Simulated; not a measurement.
# Fe2B2Gd, a composed functional: a self-consistent calculation at fixed positions

Program: an electronic-structure code (development build), plane waves with its own PAW datasets. The cell is strained, with displaced atoms. It was generated, and needn't be a real material.

## Input

Lengths are in Å, energies in eV and positions fractional. Keys for the starting density, mixing and convergence are left out.

```yaml
crystal:
  lattice:
    - [0.018628, 3.557776, 0.054523]
    - [3.417832, 0.018628, 0.033565]
    - [1.673387, 1.71536, -4.603569]
  atoms:
    - { symbol: Fe, position: [0.74017, 0.213835, 0.501217] }
    - { symbol: Fe, position: [0.229453, 0.760583, 0.50243] }
    - { symbol: B, position: [0.370955, 0.352151, 0.256742] }
    - { symbol: B, position: [0.631656, 0.66595, 0.719843] }
    - { symbol: Gd, position: [0.988437, 0.006887, 0.98568] }
kpoints:
  mp_grid: { grid: [5, 6, 4], shift: [0.5, 0.5, 0.0] }
magnetization:
  spin_polarized: false
scf:
  occupations: { method: fermi_dirac, width: 0.0219 }
  lower_state_search: standard
hamiltonian:
  pseudopotentials: { kind: paw }
  xc: { exchange: r2scan, correlation: pbesol }
basis:
  ecutwfc: 500
```

## Result

- Free energy: -18643.7429 eV per cell, -3728.7486 eV per atom (its zero depends on the PAW datasets)
- Energy extrapolated to zero smearing: -18643.7368 eV per cell
- Valence electrons: 56
- k-points at the start of the run: 60
- Spin: not polarised

Electrons near each atom are the smooth valence density's integral over a sphere (radii in Å: Fe 1.40, B 1.15, Gd 1.40). The spheres may overlap, only waves up to 11 Å⁻¹ are summed, and the values aren't ionic charges.

| Atom | Electrons |
|---|---|
| Fe 1 | 16.74 |
| Fe 2 | 16.67 |
| B 3 | 3.03 |
| B 4 | 3.27 |
| Gd 5 | 16.05 |

Long-wave Fourier components of the smooth valence density, as its integral over the cell times exp(-iG·r), in electrons:

| h k l | d, Å | Re | Im |
|---|---|---|---|
| 0 0 1 | 4.645 | -14.2 | 1.55 |
| 1 0 0 | 3.356 | 10.0 | 0.95 |
| 1 0 1 | 3.288 | 8.39 | 1.64 |
| 0 1 0 | 3.227 | 13.0 | -0.09 |
| 0 1 1 | 3.187 | 5.10 | 0.23 |
| 1 1 1 | 2.477 | -9.18 | -2.26 |
| 1 -1 0 | 2.451 | -9.27 | 0.81 |
| 1 0 -1 | 2.372 | 9.05 | -0.34 |
| 0 0 2 | 2.323 | 25.4 | 0.72 |
| 0 1 -1 | 2.317 | 6.75 | -1.53 |
| 1 0 2 | 2.301 | 9.63 | 2.22 |
| 0 1 2 | 2.273 | 11.9 | 1.33 |
| 1 1 0 | 2.218 | 25.3 | 3.46 |
| 1 -1 -1 | 2.175 | 25.3 | 0.65 |

This state isn't known to be the ground state.
